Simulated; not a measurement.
# Cu2Sc2, ωPBEh: a self-consistent calculation at fixed positions

Program: an electronic-structure code (development build), plane waves with its own PAW datasets. The cell is a known structure type with other elements put in, at an estimated volume. It was generated, and needn't be a real material.

## Input

Lengths are in Å, energies in eV and positions fractional. Keys for the starting density, mixing and convergence are left out.

```yaml
crystal:
  lattice:
    - [3.399057, 0.0, 0.0]
    - [0.0, 3.399057, 0.0]
    - [0.0, 0.0, 6.471735]
  atoms:
    - { symbol: Cu, position: [0.0, 0.5, 0.105] }
    - { symbol: Cu, position: [0.5, 0.0, 0.895] }
    - { symbol: Sc, position: [0.0, 0.5, 0.645] }
    - { symbol: Sc, position: [0.5, 0.0, 0.355] }
kpoints:
  mp_grid: { grid: [4, 4, 2], shift: [0, 0, 0] }
magnetization:
  spin_polarized: false
scf:
  occupations: { method: fermi_dirac, width: 0.1036 }
hamiltonian:
  pseudopotentials: { kind: paw }
  xc: wpbeh
basis:
  ecutwfc: 420
```

## Result

The hybrid ran on the mesh above. Its free energy and density were then corrected to a 5×5×3 mesh, by adding the change that a PBE run showed between the two meshes.

- Free energy: -17522.8855 eV per cell, -4380.7214 eV per atom (its zero depends on the PAW datasets)
- Valence electrons: 60
- k-points at the start of the run: 12
- Spin: not polarised

Electrons near each atom are the smooth valence density's integral over a sphere (radii in Å: Cu 1.40, Sc 1.40). The spheres may overlap, only waves up to 11 Å⁻¹ are summed, and the values aren't ionic charges.

| Atom | Electrons |
|---|---|
| Cu 1 | 18.39 |
| Cu 2 | 18.39 |
| Sc 3 | 9.47 |
| Sc 4 | 9.47 |

Long-wave Fourier components of the smooth valence density, as the integral over the cell of the density times exp(-iG·r), in electrons:

| h k l | d, Å | Re | Im |
|---|---|---|---|
| 0 0 1 | 6.472 | 16.5 | 0.00 |
| 0 0 2 | 3.236 | 4.24 | 0.00 |
| 0 1 1 | 3.009 | 0.00 | 8.14 |
| 0 1 -1 | 3.009 | 0.00 | -8.14 |
| 1 0 1 | 3.009 | 0.00 | -8.14 |
| 1 0 -1 | 3.009 | 0.00 | 8.14 |
| 1 1 0 | 2.404 | -36.0 | 0.00 |
| 1 -1 0 | 2.404 | -36.0 | 0.00 |
| 0 1 2 | 2.344 | 0.00 | 34.3 |
| 0 1 -2 | 2.344 | 0.00 | -34.3 |
| 1 0 2 | 2.344 | 0.00 | -34.3 |
| 1 0 -2 | 2.344 | 0.00 | 34.3 |
| 1 1 1 | 2.253 | -13.9 | 0.00 |
| 1 1 -1 | 2.253 | -13.9 | 0.00 |

This state isn't known to be the ground state.
